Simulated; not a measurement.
# FBr, PBE: a self-consistent calculation at fixed positions

Program: an electronic-structure code (development build), plane waves with its own PAW datasets. The cell is a known structure type with other elements put in, then strained and with its atoms displaced. It was generated, and needn't be a real material.

## Input

Lengths are in Å, energies in eV and positions fractional. Keys for the starting density, mixing and convergence are left out.

```yaml
crystal:
  lattice:
    - [0.007958, 2.695242, 2.740611]
    - [2.704171, -0.026312, 2.774882]
    - [2.616914, 2.642256, 0.060945]
  atoms:
    - { symbol: F, position: [0.987559, 0.984866, 0.013376] }
    - { symbol: Br, position: [0.514099, 0.50992, 0.452165] }
kpoints:
  mp_grid: { grid: [6, 6, 6], shift: [0.0, 0.5, 0.0] }
magnetization:
  spin_polarized: false
scf:
  occupations: { method: fermi_dirac }
  lower_state_search: "off"
hamiltonian:
  pseudopotentials: { kind: paw }
  xc: pbe
basis:
  ecutwfc: 420
```

## Result

- Free energy: -3588.0764 eV per cell, -1794.0382 eV per atom (its zero depends on the PAW datasets)
- Energy extrapolated to zero smearing: -3587.9962 eV per cell
- Valence electrons: 14
- k-points at the start of the run: 108
- Spin: not polarised

Electrons near each atom are the smooth valence density's integral over a sphere (radii in Å: F 0.96, Br 1.40). The spheres may overlap, only waves up to 11 Å⁻¹ are summed, and the values aren't ionic charges.

| Atom | Electrons |
|---|---|
| F 1 | 6.46 |
| Br 2 | 5.61 |

Long-wave Fourier components of the smooth valence density, as the integral over the cell of the density times exp(-iG·r), in electrons:

| h k l | d, Å | Re | Im |
|---|---|---|---|
| 0 1 0 | 3.161 | 2.54 | 0.70 |
| 1 1 1 | 3.119 | 2.60 | 0.06 |
| 1 0 0 | 3.108 | 2.59 | 0.68 |
| 0 0 1 | 3.026 | 2.78 | -1.25 |
| 1 1 0 | 2.726 | 7.20 | 0.54 |
| 1 0 1 | 2.681 | 7.15 | 0.42 |
| 0 1 1 | 2.654 | 7.08 | 0.56 |
| 1 2 1 | 1.937 | 4.36 | 0.75 |
| 2 1 1 | 1.922 | 4.28 | 0.66 |
| 1 -1 0 | 1.915 | 4.35 | -0.08 |
| 0 1 -1 | 1.901 | 4.13 | 0.46 |
| 1 0 -1 | 1.869 | 4.01 | 0.39 |
| 1 1 2 | 1.859 | 4.02 | 0.23 |
| 2 2 1 | 1.654 | 2.80 | 0.79 |

This state isn't known to be the ground state.
